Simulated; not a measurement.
# Cu4O12, BLYP +U: a self-consistent calculation at fixed positions

Program: an electronic-structure code (development build), plane waves with its own PAW datasets. The cell is a known structure type with other elements put in, at an estimated volume. It was generated, and needn't be a real material.

## Input

Lengths are in Å, energies in eV and positions fractional. Keys for the starting density, mixing and convergence are left out.

```yaml
crystal:
  lattice:
    - [3.856105, 0.0, 0.0]
    - [0.0, 13.484346, 0.0]
    - [0.0, 0.0, 3.599654]
  atoms:
    - { symbol: Cu, position: [0.075, 0.102, 0.25], spin: 1.0 }
    - { symbol: Cu, position: [0.925, 0.898, 0.75], spin: 1.0 }
    - { symbol: Cu, position: [0.575, 0.398, 0.75], spin: 1.0 }
    - { symbol: Cu, position: [0.425, 0.602, 0.25], spin: 1.0 }
    - { symbol: O, position: [0.526, 0.426, 0.25] }
    - { symbol: O, position: [0.474, 0.574, 0.75] }
    - { symbol: O, position: [0.026, 0.074, 0.75] }
    - { symbol: O, position: [0.974, 0.926, 0.25] }
    - { symbol: O, position: [0.566, 0.086, 0.25] }
    - { symbol: O, position: [0.434, 0.914, 0.75] }
    - { symbol: O, position: [0.066, 0.414, 0.75] }
    - { symbol: O, position: [0.934, 0.586, 0.25] }
    - { symbol: O, position: [0.01, 0.224, 0.25] }
    - { symbol: O, position: [0.99, 0.776, 0.75] }
    - { symbol: O, position: [0.51, 0.276, 0.75] }
    - { symbol: O, position: [0.49, 0.724, 0.25] }
kpoints:
  mp_grid: { grid: [5, 2, 5], shift: [0.0, 0.0, 0.5] }
magnetization:
  spin_polarized: true
scf:
  occupations: { method: gaussian, width: 0.0162 }
hamiltonian:
  pseudopotentials: { kind: paw }
  xc: blyp
  hubbard:
    projectors: all-electron-ortho-atomic
    sites: [{ species: Cu, l: d, u_eff: 4.24 }]
basis:
  ecutwfc: 420
```

## Result

- Free energy: -33321.2918 eV per cell, -2082.5807 eV per atom (its zero depends on the PAW datasets)
- Energy extrapolated to zero smearing: -33321.2911 eV per cell
- Valence electrons: 148
- k-points at the start of the run: 18
- Spin: collinear
- Total spin moment of the cell: about 13.4 μB

Electrons near each atom are the smooth valence density's integral over a sphere (radii in Å: Cu 1.40, O 0.95). The spheres may overlap, only waves up to 11 Å⁻¹ are summed, and the values aren't ionic charges. The spin moments are the program's own, from other spheres that don't overlap.

| Atom | Electrons | Spin moment, μB |
|---|---|---|
| Cu 1 | 20.19 | 0.40 |
| Cu 2 | 20.19 | 0.40 |
| Cu 3 | 20.19 | 0.40 |
| Cu 4 | 20.19 | 0.40 |
| O 5 | 5.48 | 0.48 |
| O 6 | 5.48 | 0.48 |
| O 7 | 5.48 | 0.48 |
| O 8 | 5.48 | 0.48 |
| O 9 | 5.33 | 0.97 |
| O 10 | 5.33 | 0.97 |
| O 11 | 5.33 | 0.97 |
| O 12 | 5.33 | 0.97 |
| O 13 | 5.36 | 1.04 |
| O 14 | 5.36 | 1.04 |
| O 15 | 5.36 | 1.04 |
| O 16 | 5.36 | 1.04 |

Long-wave Fourier components of the smooth valence density, as its integral over the cell times exp(-iG·r), in electrons:

| h k l | d, Å | Re | Im |
|---|---|---|---|
| 0 2 0 | 6.742 | 22.9 | 0.00 |
| 1 1 0 | 3.708 | 49.4 | 0.00 |
| 1 -1 0 | 3.708 | 49.4 | 0.00 |
| 0 4 0 | 3.371 | -51.3 | 0.00 |
| 1 2 0 | 3.347 | -22.3 | 0.00 |
| 1 -2 0 | 3.347 | 22.3 | 0.00 |
| 0 2 1 | 3.175 | -63.2 | 0.00 |
| 0 2 -1 | 3.175 | 63.2 | 0.00 |
| 1 3 0 | 2.927 | -21.7 | 0.00 |
| 1 -3 0 | 2.927 | -21.7 | 0.00 |
| 1 0 1 | 2.631 | -16.6 | 0.00 |
| 1 0 -1 | 2.631 | 16.6 | 0.00 |
| 1 1 1 | 2.583 | -29.4 | 0.00 |
| 1 1 -1 | 2.583 | 29.4 | 0.00 |

This state isn't known to be the ground state.
